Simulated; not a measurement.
# WGe2, a composed functional: a self-consistent calculation at fixed positions

Program: an electronic-structure code (development build), plane waves with its own PAW datasets. The cell is disordered. It was generated, and needn't be a real material.

## Input

Lengths are in Å, energies in eV and positions fractional. Keys for the starting density, mixing and convergence are left out.

```yaml
crystal:
  lattice:
    - [4.201716, -0.783982, 0.0467]
    - [0.228088, 3.150406, 0.414172]
    - [0.164289, -0.729334, 3.964756]
  atoms:
    - { symbol: W, position: [0.878281, 0.723321, 0.237879] }
    - { symbol: Ge, position: [0.508333, 0.909795, 0.782094] }
    - { symbol: Ge, position: [0.060277, 0.269549, 0.71515] }
kpoints:
  mp_grid: { grid: [4, 6, 5], shift: [0.5, 0.5, 0.5] }
magnetization:
  spin_polarized: false
scf:
  occupations: { method: fermi_dirac }
  lower_state_search: "off"
hamiltonian:
  pseudopotentials: { kind: paw }
  xc: { exchange: pbe, correlation: none }
basis:
  ecutwfc: 420
```

## Result

- Free energy: -18763.8125 eV per cell, -6254.6042 eV per atom (its zero depends on the PAW datasets)
- Energy extrapolated to zero smearing: -18763.7656 eV per cell
- Valence electrons: 42
- k-points at the start of the run: 60
- Spin: not polarised

Electrons near each atom are the smooth valence density's integral over a sphere (radii in Å: W 1.40, Ge 1.40). The spheres may overlap, only waves up to 11 Å⁻¹ are summed, and the values aren't ionic charges.

| Atom | Electrons |
|---|---|
| W 1 | 12.34 |
| Ge 2 | 13.18 |
| Ge 3 | 13.42 |

Long-wave Fourier components of the smooth valence density, as its integral over the cell times exp(-iG·r), in electrons:

| h k l | d, Å | Re | Im |
|---|---|---|---|
| 1 0 0 | 4.235 | 6.33 | 3.26 |
| 0 0 1 | 4.017 | 0.53 | 12.2 |
| 0 1 0 | 3.164 | 5.93 | 3.07 |
| 1 0 1 | 3.037 | 4.65 | -4.69 |
| 1 0 -1 | 2.806 | -10.9 | 6.65 |
| 1 -1 0 | 2.675 | -1.46 | 8.79 |
| 0 1 -1 | 2.534 | -8.01 | -3.85 |
| 0 1 1 | 2.439 | 10.7 | 10.0 |
| 1 1 0 | 2.415 | -15.9 | -8.31 |
| 1 -1 1 | 2.317 | -18.1 | -8.41 |
| 1 -1 -1 | 2.145 | 13.8 | 5.74 |
| 2 0 0 | 2.118 | 13.4 | -1.63 |
| 1 1 1 | 2.084 | 11.8 | -5.74 |
| 1 1 -1 | 2.056 | -13.3 | 7.45 |

This state isn't known to be the ground state.
